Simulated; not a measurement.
# Ag2Te4Ga2, PBE0: a self-consistent calculation at fixed positions

Program: an electronic-structure code (development build), plane waves with its own PAW datasets. The cell is strained, with displaced atoms. It was generated, and needn't be a real material.

## Input

Lengths are in Å, energies in eV and positions fractional. Keys for the starting density, mixing and convergence are left out.

```yaml
crystal:
  lattice:
    - [-0.074489, 6.426093, 0.082156]
    - [6.452174, -0.074489, 0.014779]
    - [3.174811, 3.097801, -6.143464]
  atoms:
    - { symbol: Ag, position: [0.071164, 0.020284, 0.979016] }
    - { symbol: Ag, position: [0.754894, 0.270965, 0.509098] }
    - { symbol: Te, position: [0.410697, 0.429071, 0.731799] }
    - { symbol: Te, position: [0.640599, 0.090761, 0.277948] }
    - { symbol: Te, position: [0.901521, 0.847317, 0.764986] }
    - { symbol: Te, position: [0.105284, 0.694005, 0.222678] }
    - { symbol: Ga, position: [0.496217, 0.56452, 0.986907] }
    - { symbol: Ga, position: [0.240723, 0.762205, 0.498261] }
kpoints:
  mp_grid: { grid: [2, 2, 2], shift: [0, 0, 0] }
magnetization:
  spin_polarized: false
scf:
  occupations: { method: fermi_dirac, width: 0.0117 }
hamiltonian:
  pseudopotentials: { kind: paw }
  xc: pbe0
basis:
  ecutwfc: 420
```

## Result

The hybrid ran on the mesh above. Its free energy and density were then corrected to a 3×3×3 mesh, by adding the change that a PBE run showed between the two meshes.

- Free energy: -50687.9597 eV per cell, -6335.9950 eV per atom (its zero depends on the PAW datasets)
- Valence electrons: 128
- k-points at the start of the run: 8
- Spin: not polarised

Electrons near each atom are the smooth valence density's integral over a sphere (radii in Å: Ag 1.40, Te 1.40, Ga 1.40). The spheres may overlap, only waves up to 11 Å⁻¹ are summed, and the values aren't ionic charges.

| Atom | Electrons |
|---|---|
| Ag 1 | 18.36 |
| Ag 2 | 18.03 |
| Te 3 | 14.18 |
| Te 4 | 14.08 |
| Te 5 | 14.22 |
| Te 6 | 14.32 |
| Ga 7 | 11.75 |
| Ga 8 | 11.90 |

Long-wave Fourier components of the smooth valence density, as the integral over the cell of the density times exp(-iG·r), in electrons:

| h k l | d, Å | Re | Im |
|---|---|---|---|
| 0 0 1 | 6.190 | -0.53 | 4.26 |
| 1 0 0 | 5.762 | 6.50 | 0.71 |
| 0 1 0 | 5.733 | 7.17 | 7.66 |
| 0 1 1 | 5.709 | 7.71 | 2.87 |
| 1 0 1 | 5.643 | 9.45 | -15.8 |
| 1 -1 0 | 4.605 | -0.01 | -9.01 |
| 1 1 1 | 4.500 | -0.54 | -2.33 |
| 1 -1 -1 | 3.721 | 46.4 | -42.5 |
| 1 1 0 | 3.677 | 53.1 | 27.7 |
| 1 -1 1 | 3.669 | 46.8 | 42.7 |
| 1 1 2 | 3.603 | 38.9 | -52.5 |
| 1 0 -1 | 3.513 | 5.30 | -10.8 |
| 0 1 -1 | 3.484 | 4.58 | 17.9 |
| 0 1 2 | 3.469 | 2.63 | -0.18 |

This state isn't known to be the ground state.
